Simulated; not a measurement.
# Lu2I2O2, HSE06: a self-consistent calculation at fixed positions

Program: an electronic-structure code (development build), plane waves with its own PAW datasets. The cell is strained, with displaced atoms. It was generated, and needn't be a real material.

## Input

Lengths are in Å, energies in eV and positions fractional. Keys for the starting density, mixing and convergence are left out.

```yaml
crystal:
  lattice:
    - [4.015694, -0.007448, -0.022005]
    - [-0.007448, 3.817608, 0.100697]
    - [-0.052405, 0.239809, 9.236035]
  atoms:
    - { symbol: Lu, position: [0.762685, 0.732111, 0.391535] }
    - { symbol: Lu, position: [0.219833, 0.27313, 0.612771] }
    - { symbol: I, position: [0.234797, 0.294379, 0.178414] }
    - { symbol: I, position: [0.746842, 0.788304, 0.82906] }
    - { symbol: O, position: [0.795283, 0.254327, 0.501588] }
    - { symbol: O, position: [0.259121, 0.726182, 0.515051] }
kpoints:
  mp_grid: { grid: [3, 3, 1], shift: [0, 0, 0] }
magnetization:
  spin_polarized: false
scf:
  occupations: { method: fermi_dirac }
hamiltonian:
  pseudopotentials: { kind: paw }
  xc: hse06
basis:
  ecutwfc: 420
```

## Result

The hybrid ran on the mesh above. Its free energy and density were then corrected to a 5×5×2 mesh, by adding the change that a PBE run showed between the two meshes.

- Free energy: -45644.5109 eV per cell, -7607.4185 eV per atom (its zero depends on the PAW datasets)
- Valence electrons: 96
- k-points at the start of the run: 5
- Spin: not polarised

Electrons near each atom are the smooth valence density's integral over a sphere (radii in Å: Lu 1.40, I 1.40, O 0.95). The spheres may overlap, only waves up to 11 Å⁻¹ are summed, and the values aren't ionic charges.

| Atom | Electrons |
|---|---|
| Lu 1 | 22.95 |
| Lu 2 | 23.35 |
| I 3 | 15.12 |
| I 4 | 15.14 |
| O 5 | 5.87 |
| O 6 | 5.86 |

Long-wave Fourier components of the smooth valence density, as its integral over the cell times exp(-iG·r), in electrons:

| h k l | d, Å | Re | Im |
|---|---|---|---|
| 0 0 1 | 9.226 | -33.5 | 0.81 |
| 0 0 2 | 4.613 | 2.63 | -0.60 |
| 1 0 0 | 4.016 | 7.43 | 0.11 |
| 0 1 0 | 3.814 | -6.31 | 0.12 |
| 1 0 -1 | 3.697 | -8.06 | 0.08 |
| 1 0 1 | 3.667 | -1.27 | 0.33 |
| 0 1 1 | 3.591 | 7.86 | 5.13 |
| 0 1 -1 | 3.461 | 1.03 | -4.49 |
| 0 0 3 | 3.075 | -12.3 | 2.22 |
| 1 0 -2 | 3.045 | 52.4 | 4.39 |
| 0 1 2 | 3.018 | -50.0 | 6.39 |
| 1 0 2 | 3.012 | -49.3 | -1.15 |
| 0 1 -2 | 2.867 | 45.9 | -3.26 |
| 1 -1 0 | 2.770 | 40.9 | 10.1 |

This state isn't known to be the ground state.
